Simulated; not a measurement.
# Ba2Au4Bi8, PBE: a self-consistent calculation at fixed positions

Program: an electronic-structure code (development build), plane waves with its own PAW datasets. The cell is a known structure type with other elements put in, at an estimated volume. It was generated, and needn't be a real material.

## Input

Lengths are in Å, energies in eV and positions fractional. Keys for the starting density, mixing and convergence are left out.

```yaml
crystal:
  lattice:
    - [0.0, 7.981954, 0.0]
    - [7.981954, 0.0, 0.0]
    - [3.990977, 3.990977, -6.362895]
  atoms:
    - { symbol: Ba, position: [0.375, 0.125, 0.75] }
    - { symbol: Ba, position: [0.625, 0.875, 0.25] }
    - { symbol: Au, position: [0.5, 0.5, 0.0] }
    - { symbol: Au, position: [0.0, 0.5, 0.5] }
    - { symbol: Au, position: [0.0, 0.5, 0.0] }
    - { symbol: Au, position: [0.0, 0.0, 0.5] }
    - { symbol: Bi, position: [0.3447, 0.4758, 0.3436] }
    - { symbol: Bi, position: [0.9758, 0.3117, 0.8436] }
    - { symbol: Bi, position: [0.8117, 0.1806, 0.3436] }
    - { symbol: Bi, position: [0.6806, 0.8447, 0.8436] }
    - { symbol: Bi, position: [0.6553, 0.5242, 0.6564] }
    - { symbol: Bi, position: [0.0242, 0.6883, 0.1564] }
    - { symbol: Bi, position: [0.1883, 0.8194, 0.6564] }
    - { symbol: Bi, position: [0.3194, 0.1553, 0.1564] }
kpoints:
  mp_grid: { grid: [3, 3, 3], shift: [0.0, 0.0, 0.0] }
magnetization:
  spin_polarized: false
scf:
  occupations: { method: fermi_dirac }
  lower_state_search: "off"
hamiltonian:
  pseudopotentials: { kind: paw }
  xc: pbe
basis:
  ecutwfc: 420
```

## Result

- Free energy: -163660.7307 eV per cell, -11690.0522 eV per atom (its zero depends on the PAW datasets)
- Energy extrapolated to zero smearing: -163660.5613 eV per cell
- Valence electrons: 216
- k-points at the start of the run: 6
- Spin: not polarised

Electrons near each atom are the smooth valence density's integral over a sphere (radii in Å: Ba 1.40, Au 1.40, Bi 1.40). The spheres may overlap, only waves up to 11 Å⁻¹ are summed, and the values aren't ionic charges.

| Atom | Electrons |
|---|---|
| Ba 1 | 7.46 |
| Ba 2 | 7.46 |
| Au 3 | 18.39 |
| Au 4 | 18.39 |
| Au 5 | 18.39 |
| Au 6 | 18.39 |
| Bi 7 | 13.13 |
| Bi 8 | 13.13 |
| Bi 9 | 13.13 |
| Bi 10 | 13.13 |
| Bi 11 | 13.13 |
| Bi 12 | 13.13 |
| Bi 13 | 13.13 |
| Bi 14 | 13.13 |

Long-wave Fourier components of the smooth valence density, as its integral over the cell times exp(-iG·r), in electrons:

| h k l | d, Å | Re | Im |
|---|---|---|---|
| 0 1 0 | 6.762 | -33.1 | 0.00 |
| 0 1 1 | 6.762 | -33.1 | 0.00 |
| 1 0 0 | 6.762 | 33.1 | 0.00 |
| 1 0 1 | 6.762 | -33.1 | 0.00 |
| 1 1 0 | 4.222 | -6.66 | 0.00 |
| 1 1 2 | 4.222 | 6.66 | 0.00 |
| 1 -1 1 | 4.222 | 6.66 | 0.00 |
| 1 -1 -1 | 4.222 | -6.66 | 0.00 |
| 0 2 1 | 3.991 | -40.7 | 0.00 |
| 2 0 1 | 3.991 | 40.7 | 0.00 |
| 0 1 2 | 3.746 | -10.8 | 0.00 |
| 0 1 -1 | 3.746 | -10.8 | 0.00 |
| 1 0 2 | 3.746 | 10.8 | 0.00 |
| 1 0 -1 | 3.746 | -10.8 | 0.00 |

This state isn't known to be the ground state.
